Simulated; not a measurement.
# Li4S2O8, revPBE: a self-consistent calculation at fixed positions

Program: an electronic-structure code (development build), plane waves with its own PAW datasets. The cell is strained, with displaced atoms. It was generated, and needn't be a real material.

## Input

Lengths are in Å, energies in eV and positions fractional. Keys for the starting density, mixing and convergence are left out.

```yaml
crystal:
  lattice:
    - [2.801497, 4.040537, -0.015287]
    - [2.783583, -4.028466, 0.104863]
    - [-0.101039, 0.091324, -6.187458]
  atoms:
    - { symbol: Li, position: [0.507473, 0.511854, 0.994306] }
    - { symbol: Li, position: [0.492206, 0.508946, 0.515304] }
    - { symbol: Li, position: [0.206964, 0.809035, 0.755248] }
    - { symbol: Li, position: [0.80308, 0.188589, 0.246598] }
    - { symbol: S, position: [0.854461, 0.160084, 0.736537] }
    - { symbol: S, position: [0.136325, 0.842734, 0.247547] }
    - { symbol: O, position: [0.246792, 0.781606, 0.442367] }
    - { symbol: O, position: [0.763362, 0.255803, 0.939843] }
    - { symbol: O, position: [0.75482, 0.255862, 0.563422] }
    - { symbol: O, position: [0.230997, 0.744456, 0.064418] }
    - { symbol: O, position: [0.721598, 0.821538, 0.742378] }
    - { symbol: O, position: [0.268017, 0.168472, 0.24626] }
    - { symbol: O, position: [0.81669, 0.727006, 0.257358] }
    - { symbol: O, position: [0.200497, 0.277652, 0.750403] }
kpoints:
  mp_grid: { grid: [4, 4, 3], shift: [0.5, 0.5, 0.5] }
magnetization:
  spin_polarized: false
scf:
  occupations: { method: fermi_dirac }
  lower_state_search: "off"
hamiltonian:
  pseudopotentials: { kind: paw }
  xc: revpbe
basis:
  ecutwfc: 420
```

## Result

- Free energy: -7183.4620 eV per cell, -513.1044 eV per atom (its zero depends on the PAW datasets)
- Energy extrapolated to zero smearing: -7183.4620 eV per cell
- Valence electrons: 72
- k-points at the start of the run: 24
- Spin: not polarised

Electrons near each atom are the smooth valence density's integral over a sphere (radii in Å: Li 1.40, S 1.32, O 0.95). The spheres may overlap, only waves up to 11 Å⁻¹ are summed, and the values aren't ionic charges.

| Atom | Electrons |
|---|---|
| Li 1 | 2.97 |
| Li 2 | 3.03 |
| Li 3 | 3.03 |
| Li 4 | 2.97 |
| S 5 | 10.25 |
| S 6 | 11.24 |
| O 7 | 6.10 |
| O 8 | 6.04 |
| O 9 | 6.17 |
| O 10 | 6.19 |
| O 11 | 5.88 |
| O 12 | 5.96 |
| O 13 | 5.99 |
| O 14 | 5.83 |

Long-wave Fourier components of the smooth valence density, as the integral over the cell of the density times exp(-iG·r), in electrons:

| h k l | d, Å | Re | Im |
|---|---|---|---|
| 0 0 1 | 6.183 | -0.59 | 0.34 |
| 1 0 0 | 4.602 | 5.28 | -0.25 |
| 0 1 0 | 4.580 | 5.05 | 0.36 |
| 1 -1 0 | 4.033 | -4.26 | -1.38 |
| 0 1 -1 | 3.759 | -11.1 | 0.88 |
| 1 0 -1 | 3.709 | 9.53 | 0.98 |
| 1 0 1 | 3.674 | -8.36 | -1.88 |
| 0 1 1 | 3.606 | 8.45 | -1.56 |
| 1 -1 1 | 3.425 | -14.3 | 0.40 |
| 1 -1 -1 | 3.333 | 13.3 | 0.32 |
| 0 0 2 | 3.091 | -9.61 | -1.29 |
| 1 1 0 | 2.791 | 11.4 | -1.09 |
| 0 1 -2 | 2.616 | -8.43 | -0.25 |
| 1 0 -2 | 2.578 | -7.59 | 0.05 |

This state isn't known to be the ground state.
